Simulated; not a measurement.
# Mg2Pd4Tb4, r2SCAN +U: a self-consistent calculation at fixed positions

Program: an electronic-structure code (development build), plane waves with its own PAW datasets. The cell matches entry 1536959 of the Crystallography Open Database, at 1.010 times its volume per atom.

## Input

Lengths are in Å, energies in eV and positions fractional. Keys for the starting density, mixing and convergence are left out.

```yaml
crystal:
  lattice:
    - [7.650266, 0.0, 0.0]
    - [0.0, 7.650266, 0.0]
    - [0.0, 0.0, 3.817809]
  atoms:
    - { symbol: Mg, position: [0.0, 0.0, 0.0] }
    - { symbol: Mg, position: [0.5, 0.5, 0.0] }
    - { symbol: Pd, position: [0.36806, 0.86806, 0.0] }
    - { symbol: Pd, position: [0.13194, 0.36806, 0.0] }
    - { symbol: Pd, position: [0.63194, 0.13194, 0.0] }
    - { symbol: Pd, position: [0.86806, 0.63194, 0.0] }
    - { symbol: Tb, position: [0.16867, 0.66867, 0.5] }
    - { symbol: Tb, position: [0.33133, 0.16867, 0.5] }
    - { symbol: Tb, position: [0.83133, 0.33133, 0.5] }
    - { symbol: Tb, position: [0.66867, 0.83133, 0.5] }
kpoints:
  mp_grid: { grid: [3, 3, 5], shift: [0.5, 0.5, 0.5] }
magnetization:
  spin_polarized: false
scf:
  occupations: { method: fermi_dirac, width: 0.0195 }
hamiltonian:
  pseudopotentials: { kind: paw }
  xc: r2scan
  hubbard:
    projectors: all-electron-ortho-atomic
    sites:
      - { species: Pd, l: d, u_eff: 3.4 }
      - { species: Tb, l: f, u_eff: 3.32 }
basis:
  ecutwfc: 500
```

## Result

- Free energy: -71602.5468 eV per cell, -7160.2547 eV per atom (its zero depends on the PAW datasets)
- Energy extrapolated to zero smearing: -71602.5406 eV per cell
- Valence electrons: 168
- k-points at the start of the run: 23 (the crystal's symmetry wasn't imposed)
- Spin: not polarised

Electrons near each atom are the smooth valence density's integral over a sphere (radii in Å: Mg 1.40, Pd 1.40, Tb 1.40). The spheres may overlap, only waves up to 11 Å⁻¹ are summed, and the values aren't ionic charges.

| Atom | Electrons |
|---|---|
| Mg 1 | 8.90 |
| Mg 2 | 8.91 |
| Pd 3 | 17.49 |
| Pd 4 | 17.49 |
| Pd 5 | 17.49 |
| Pd 6 | 17.49 |
| Tb 7 | 16.70 |
| Tb 8 | 16.70 |
| Tb 9 | 16.70 |
| Tb 10 | 16.70 |

Eigenvalues of the Hubbard occupation matrices (for one spin):

- Pd 3 4d: 0.94 0.95 0.95 0.95 0.95
- Pd 4 4d: 0.94 0.95 0.95 0.95 0.95
- Pd 5 4d: 0.94 0.95 0.95 0.95 0.95
- Pd 6 4d: 0.94 0.95 0.95 0.95 0.95
- Tb 7 4f: 0.03 0.03 0.04 1.00 1.00 1.00 1.00
- Tb 8 4f: 0.03 0.03 0.04 1.00 1.00 1.00 1.00
- Tb 9 4f: 0.03 0.03 0.04 1.00 1.00 1.00 1.00
- Tb 10 4f: 0.03 0.03 0.04 1.00 1.00 1.00 1.00

Long-wave Fourier components of the smooth valence density, as its integral over the cell times exp(-iG·r), in electrons:

| h k l | d, Å | Re | Im |
|---|---|---|---|
| 1 1 0 | 5.410 | -26.2 | 0.00 |
| 1 -1 0 | 5.410 | -26.2 | 0.00 |
| 0 2 0 | 3.825 | -17.3 | 0.00 |
| 2 0 0 | 3.825 | -17.3 | 0.00 |
| 0 0 1 | 3.818 | 16.8 | 0.00 |
| 1 2 0 | 3.421 | 0.40 | 0.00 |
| 1 -2 0 | 3.421 | -0.40 | 0.00 |
| 2 1 0 | 3.421 | -0.40 | 0.00 |
| 2 -1 0 | 3.421 | 0.40 | 0.00 |
| 1 1 1 | 3.119 | 3.65 | 0.00 |
| 1 1 -1 | 3.119 | 3.65 | 0.00 |
| 1 -1 1 | 3.119 | 3.65 | 0.00 |
| 1 -1 -1 | 3.119 | 3.65 | 0.00 |
| 2 2 0 | 2.705 | 25.2 | 0.00 |

This state isn't known to be the ground state.
